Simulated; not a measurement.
# F6BBa, a composed functional: a self-consistent calculation at fixed positions

Program: an electronic-structure code (development build), plane waves with its own PAW datasets. The cell is a known structure type with other elements put in, then strained and with its atoms displaced. It was generated, and needn't be a real material.

## Input

Lengths are in Å, energies in eV and positions fractional. Keys for the starting density, mixing and convergence are left out.

```yaml
crystal:
  lattice:
    - [3.53399, 2.019598, 2.322924]
    - [-3.503095, 2.030389, 2.265856]
    - [0.024793, -4.024367, 2.27166]
  atoms:
    - { symbol: F, position: [0.234843, 0.935795, 0.245796] }
    - { symbol: F, position: [0.258554, 0.237542, 0.888609] }
    - { symbol: F, position: [0.944156, 0.24356, 0.251451] }
    - { symbol: F, position: [0.756076, 0.079548, 0.734086] }
    - { symbol: F, position: [0.085323, 0.770908, 0.747754] }
    - { symbol: F, position: [0.703558, 0.767894, 0.058193] }
    - { symbol: B, position: [0.968584, 0.98077, 0.993062] }
    - { symbol: Ba, position: [0.471171, 0.501653, 0.499508] }
kpoints:
  mp_grid: { grid: [4, 4, 4], shift: [0.0, 0.5, 0.0] }
magnetization:
  spin_polarized: false
scf:
  occupations: { method: fermi_dirac }
  lower_state_search: "off"
hamiltonian:
  pseudopotentials: { kind: paw }
  xc: { exchange: rpbe, correlation: lda }
basis:
  ecutwfc: 420
```

## Result

- Free energy: -11105.8530 eV per cell, -1388.2316 eV per atom (its zero depends on the PAW datasets)
- Energy extrapolated to zero smearing: -11105.7454 eV per cell
- Valence electrons: 55
- k-points at the start of the run: 32
- Spin: not polarised

Electrons near each atom are the smooth valence density's integral over a sphere (radii in Å: F 0.96, B 1.15, Ba 1.40). The spheres may overlap, only waves up to 11 Å⁻¹ are summed, and the values aren't ionic charges.

| Atom | Electrons |
|---|---|
| F 1 | 6.72 |
| F 2 | 6.66 |
| F 3 | 6.74 |
| F 4 | 6.73 |
| F 5 | 6.75 |
| F 6 | 6.78 |
| B 7 | 3.83 |
| Ba 8 | 7.37 |

Long-wave Fourier components of the smooth valence density, as its integral over the cell times exp(-iG·r), in electrons:

| h k l | d, Å | Re | Im |
|---|---|---|---|
| 1 0 0 | 4.588 | 5.92 | -2.01 |
| 0 1 0 | 4.532 | 9.48 | -0.35 |
| 0 0 1 | 4.520 | 5.99 | 1.84 |
| 1 -1 0 | 3.518 | 8.38 | 2.36 |
| 0 1 -1 | 3.504 | 6.97 | 1.02 |
| 1 0 -1 | 3.494 | 4.51 | 1.46 |
| 1 0 1 | 3.002 | 1.74 | 0.57 |
| 1 1 0 | 2.993 | 4.36 | -1.05 |
| 0 1 1 | 2.964 | 4.21 | 1.63 |
| 1 -1 1 | 2.794 | 7.93 | 0.77 |
| 1 1 -1 | 2.775 | 7.05 | -1.68 |
| 1 -1 -1 | 2.759 | 5.28 | -0.13 |
| 2 0 0 | 2.294 | -9.55 | -2.74 |
| 1 1 1 | 2.287 | -25.1 | -1.53 |

This state isn't known to be the ground state.
